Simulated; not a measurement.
# Fe2Cr4S8, r2SCAN: a self-consistent calculation at fixed positions

Program: an electronic-structure code (development build), plane waves with its own PAW datasets. The cell is strained, with displaced atoms. It was generated, and needn't be a real material.

## Input

Lengths are in Å, energies in eV and positions fractional. Keys for the starting density, mixing and convergence are left out.

```yaml
crystal:
  lattice:
    - [0.003989, 5.050563, 5.050028]
    - [5.053011, -0.001108, 5.055125]
    - [5.048385, 5.051034, 0.003518]
  atoms:
    - { symbol: Fe, position: [0.995844, 0.004407, 0.996003] }
    - { symbol: Fe, position: [0.254255, 0.248459, 0.250576] }
    - { symbol: Cr, position: [0.627846, 0.634919, 0.622618] }
    - { symbol: Cr, position: [0.126574, 0.607259, 0.636184] }
    - { symbol: Cr, position: [0.624229, 0.633168, 0.120384] }
    - { symbol: Cr, position: [0.629116, 0.131272, 0.62706] }
    - { symbol: S, position: [0.387319, 0.384724, 0.385901] }
    - { symbol: S, position: [0.417422, 0.848341, 0.870048] }
    - { symbol: S, position: [0.387032, 0.386159, 0.850812] }
    - { symbol: S, position: [0.87116, 0.402439, 0.865599] }
    - { symbol: S, position: [0.837719, 0.384961, 0.39333] }
    - { symbol: S, position: [0.873843, 0.857138, 0.860747] }
    - { symbol: S, position: [0.38939, 0.845582, 0.377844] }
    - { symbol: S, position: [0.880729, 0.86003, 0.397362] }
kpoints:
  mp_grid: { grid: [3, 3, 3], shift: [0.5, 0.0, 0.5] }
magnetization:
  spin_polarized: false
scf:
  occupations: { method: methfessel_paxton, width: 0.036 }
  lower_state_search: "off"
hamiltonian:
  pseudopotentials: { kind: paw }
  xc: r2scan
basis:
  ecutwfc: 500
```

## Result

- Free energy: -29749.7281 eV per cell, -2124.9806 eV per atom (its zero depends on the PAW datasets)
- Energy extrapolated to zero smearing: -29749.7276 eV per cell
- Valence electrons: 136
- k-points at the start of the run: 14
- Spin: not polarised

Electrons near each atom are the smooth valence density's integral over a sphere (radii in Å: Fe 1.40, Cr 1.40, S 1.32). The spheres may overlap, only waves up to 11 Å⁻¹ are summed, and the values aren't ionic charges.

| Atom | Electrons |
|---|---|
| Fe 1 | 15.45 |
| Fe 2 | 15.45 |
| Cr 3 | 13.35 |
| Cr 4 | 13.39 |
| Cr 5 | 13.41 |
| Cr 6 | 13.30 |
| S 7 | 5.40 |
| S 8 | 5.43 |
| S 9 | 5.41 |
| S 10 | 5.44 |
| S 11 | 5.41 |
| S 12 | 5.43 |
| S 13 | 5.39 |
| S 14 | 5.37 |

Long-wave Fourier components of the smooth valence density, as its integral over the cell times exp(-iG·r), in electrons:

| h k l | d, Å | Re | Im |
|---|---|---|---|
| 0 1 0 | 5.836 | -6.33 | 5.30 |
| 1 1 1 | 5.834 | -5.41 | -5.35 |
| 0 0 1 | 5.829 | -4.48 | 6.46 |
| 1 0 0 | 5.828 | -5.59 | 6.19 |
| 1 0 1 | 5.051 | -0.59 | 1.22 |
| 1 1 0 | 5.051 | -1.37 | 0.22 |
| 0 1 1 | 5.049 | 0.80 | -0.30 |
| 1 2 1 | 3.574 | 25.3 | 3.10 |
| 0 1 -1 | 3.572 | 24.9 | 2.51 |
| 1 -1 0 | 3.571 | 25.4 | 2.19 |
| 2 1 1 | 3.571 | 25.2 | -1.10 |
| 1 1 2 | 3.571 | 25.1 | -0.74 |
| 1 0 -1 | 3.568 | 25.2 | -1.58 |
| 1 2 0 | 3.047 | 28.2 | 20.3 |

This state isn't known to be the ground state.
